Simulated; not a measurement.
# Pd10Zn2Se2, PBE: a self-consistent calculation at fixed positions

Program: an electronic-structure code (development build), plane waves with its own PAW datasets. The cell is strained, with displaced atoms. It was generated, and needn't be a real material.

## Input

Lengths are in Å, energies in eV and positions fractional. Keys for the starting density, mixing and convergence are left out.

```yaml
crystal:
  lattice:
    - [7.838904, -0.05196, 0.047181]
    - [-0.02598, 3.908169, 0.006048]
    - [3.960886, -0.015357, 6.995219]
  atoms:
    - { symbol: Pd, position: [0.393447, 0.99889, 0.713907] }
    - { symbol: Pd, position: [0.898801, 0.050863, 0.704538] }
    - { symbol: Pd, position: [0.119004, 0.479893, 0.728934] }
    - { symbol: Pd, position: [0.639699, 0.488484, 0.710544] }
    - { symbol: Pd, position: [0.138474, 0.991371, 0.248721] }
    - { symbol: Pd, position: [0.628164, 0.969498, 0.257807] }
    - { symbol: Pd, position: [0.362244, 0.486391, 0.282668] }
    - { symbol: Pd, position: [0.868493, 0.506881, 0.287632] }
    - { symbol: Pd, position: [0.001437, 0.067376, 0.010324] }
    - { symbol: Pd, position: [0.518882, 0.983834, 0.965105] }
    - { symbol: Zn, position: [0.245598, 0.450766, 0.991897] }
    - { symbol: Zn, position: [0.756814, 0.509434, 0.983441] }
    - { symbol: Se, position: [0.25184, 0.976604, 0.514587] }
    - { symbol: Se, position: [0.77012, 0.998506, 0.488755] }
kpoints:
  mp_grid: { grid: [3, 5, 3], shift: [0.0, 0.5, 0.5] }
magnetization:
  spin_polarized: false
scf:
  occupations: { method: fermi_dirac }
  lower_state_search: "off"
hamiltonian:
  pseudopotentials: { kind: paw }
  xc: pbe
basis:
  ecutwfc: 420
```

## Result

- Free energy: -87307.3426 eV per cell, -6236.2388 eV per atom (its zero depends on the PAW datasets)
- Energy extrapolated to zero smearing: -87307.2659 eV per cell
- Valence electrons: 236
- k-points at the start of the run: 23
- Spin: not polarised

Electrons near each atom are the smooth valence density's integral over a sphere (radii in Å: Pd 1.40, Zn 1.40, Se 1.40). The spheres may overlap, only waves up to 11 Å⁻¹ are summed, and the values aren't ionic charges.

| Atom | Electrons |
|---|---|
| Pd 1 | 17.50 |
| Pd 2 | 17.60 |
| Pd 3 | 17.59 |
| Pd 4 | 17.52 |
| Pd 5 | 17.45 |
| Pd 6 | 17.39 |
| Pd 7 | 17.35 |
| Pd 8 | 17.52 |
| Pd 9 | 17.51 |
| Pd 10 | 17.39 |
| Zn 11 | 11.50 |
| Zn 12 | 11.37 |
| Se 13 | 15.51 |
| Se 14 | 15.55 |

Long-wave Fourier components of the smooth valence density, as its integral over the cell times exp(-iG·r), in electrons:

| h k l | d, Å | Re | Im |
|---|---|---|---|
| 0 0 1 | 6.971 | 3.02 | 3.60 |
| 1 0 1 | 6.868 | -0.55 | -3.67 |
| 1 0 0 | 6.798 | 4.12 | 1.55 |
| 1 0 2 | 4.019 | -1.80 | -4.47 |
| 1 0 -1 | 3.977 | 0.36 | 0.98 |
| 2 0 1 | 3.919 | 32.7 | -1.61 |
| 0 1 0 | 3.908 | 31.5 | -8.88 |
| 0 0 2 | 3.486 | -29.8 | -3.95 |
| 2 0 2 | 3.434 | -21.9 | 2.39 |
| 0 1 1 | 3.413 | -4.73 | -6.86 |
| 1 -1 1 | 3.411 | 2.28 | -1.49 |
| 1 -1 0 | 3.407 | -0.24 | 9.35 |
| 0 1 -1 | 3.404 | -21.0 | -6.09 |
| 2 0 0 | 3.399 | -16.0 | -0.48 |

This state isn't known to be the ground state.
